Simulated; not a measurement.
# MgSnAu, r2SCAN: a self-consistent calculation at fixed positions

Program: an electronic-structure code (development build), plane waves with its own PAW datasets. The cell is a crystal's, with a point defect. It was generated, and needn't be a real material.

## Input

Lengths are in Å, energies in eV and positions fractional. Keys for the starting density, mixing and convergence are left out.

```yaml
crystal:
  lattice:
    - [0.033677, 3.302413, 3.202268]
    - [3.242871, 0.184984, 3.050961]
    - [3.518984, 3.42722, -0.091129]
  atoms:
    - { symbol: Mg, position: [0.525672, 0.484504, 0.48763] }
    - { symbol: Sn, position: [0.996726, 0.975799, 0.000773] }
    - { symbol: Au, position: [0.249718, 0.247352, 0.24821] }
kpoints:
  mp_grid: { grid: [5, 5, 5], shift: [0.0, 0.5, 0.5] }
magnetization:
  spin_polarized: false
scf:
  occupations: { method: fermi_dirac }
  lower_state_search: "off"
hamiltonian:
  pseudopotentials: { kind: paw }
  xc: r2scan
basis:
  ecutwfc: 500
```

## Result

- Free energy: -21129.6727 eV per cell, -7043.2242 eV per atom (its zero depends on the PAW datasets)
- Energy extrapolated to zero smearing: -21129.6538 eV per cell
- Valence electrons: 43
- k-points at the start of the run: 63
- Spin: not polarised

Electrons near each atom are the smooth valence density's integral over a sphere (radii in Å: Mg 1.40, Sn 1.40, Au 1.40). The spheres may overlap, only waves up to 11 Å⁻¹ are summed, and the values aren't ionic charges.

| Atom | Electrons |
|---|---|
| Mg 1 | 8.88 |
| Sn 2 | 12.27 |
| Au 3 | 18.01 |

Long-wave Fourier components of the smooth valence density, as its integral over the cell times exp(-iG·r), in electrons:

| h k l | d, Å | Re | Im |
|---|---|---|---|
| 0 0 1 | 3.951 | 2.26 | -14.9 |
| 1 1 1 | 3.810 | 1.41 | 15.5 |
| 1 0 0 | 3.769 | 2.06 | -12.4 |
| 0 1 0 | 3.539 | 1.85 | -12.6 |
| 0 1 1 | 3.346 | 3.25 | 2.23 |
| 1 0 1 | 3.261 | 3.42 | -0.62 |
| 1 1 0 | 3.165 | 3.31 | 0.73 |
| 1 1 2 | 2.454 | 22.4 | 2.06 |
| 1 0 -1 | 2.391 | 21.7 | -1.44 |
| 2 1 1 | 2.299 | 20.9 | 0.51 |
| 0 1 -1 | 2.245 | 20.5 | 1.08 |
| 1 -1 0 | 2.232 | 20.1 | -2.46 |
| 1 2 1 | 2.217 | 19.9 | 2.90 |
| 0 1 2 | 2.099 | -0.50 | 6.81 |

This state isn't known to be the ground state.
